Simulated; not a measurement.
# Se2Ir2, PBE: a self-consistent calculation at fixed positions

Program: an electronic-structure code (development build), plane waves with its own PAW datasets. The cell is a known structure type with other elements put in, then strained and with its atoms displaced. It was generated, and needn't be a real material.

## Input

Lengths are in Å, energies in eV and positions fractional. Keys for the starting density, mixing and convergence are left out.

```yaml
crystal:
  lattice:
    - [1.795257, 3.111943, 0.034]
    - [-1.794759, 3.111655, -0.013405]
    - [0.071823, 0.018015, 5.563706]
  atoms:
    - { symbol: Se, position: [0.304346, 0.333738, 0.259388] }
    - { symbol: Se, position: [0.694401, 0.675548, 0.728517] }
    - { symbol: Ir, position: [0.021012, 0.987978, 0.9848], spin: 1, spin_axis: [0.89903, -0.43213, 0.07083] }
    - { symbol: Ir, position: [0.995176, 0.033326, 0.504954], spin: 1, spin_axis: [-0.74144, -0.43258, -0.51297] }
kpoints:
  mp_grid: { grid: [6, 6, 3], shift: [0.0, 0.0, 0.5] }
magnetization:
  noncollinear: true
  spin_orbit: false
scf:
  occupations: { method: fermi_dirac }
hamiltonian:
  pseudopotentials: { kind: paw }
  xc: pbe
basis:
  ecutwfc: 420
```

## Result

- Free energy: -34806.7239 eV per cell, -8701.6810 eV per atom (its zero depends on the PAW datasets)
- Energy extrapolated to zero smearing: -34806.6915 eV per cell
- Valence electrons: 66
- k-points at the start of the run: 56
- Spin: spinor wavefunctions, with every site's spin moment under 0.01 μB

Electrons near each atom are the smooth valence density's integral over a sphere (radii in Å: Se 1.40, Ir 1.40). The spheres may overlap, only waves up to 11 Å⁻¹ are summed, and the values aren't ionic charges.

| Atom | Electrons |
|---|---|
| Se 1 | 15.57 |
| Se 2 | 15.74 |
| Ir 3 | 16.23 |
| Ir 4 | 16.54 |

Long-wave Fourier components of the smooth valence density, as its integral over the cell times exp(-iG·r), in electrons:

| h k l | d, Å | Re | Im |
|---|---|---|---|
| 0 0 1 | 5.562 | -2.75 | 1.72 |
| 1 1 0 | 3.112 | 5.72 | -2.05 |
| 1 0 0 | 3.109 | 13.0 | -1.09 |
| 0 1 0 | 3.109 | 9.81 | -1.08 |
| 0 0 2 | 2.781 | -1.66 | -0.34 |
| 1 0 1 | 2.744 | -18.4 | -1.08 |
| 0 1 -1 | 2.736 | 18.8 | 0.17 |
| 1 1 1 | 2.723 | 16.6 | 2.48 |
| 1 1 -1 | 2.708 | -13.7 | 0.82 |
| 0 1 1 | 2.692 | -16.6 | 3.54 |
| 1 0 -1 | 2.684 | 19.2 | -3.24 |
| 1 0 2 | 2.100 | 20.9 | 0.84 |
| 0 1 -2 | 2.093 | 17.1 | -2.14 |
| 1 1 2 | 2.080 | 20.3 | -0.25 |

This state isn't known to be the ground state.
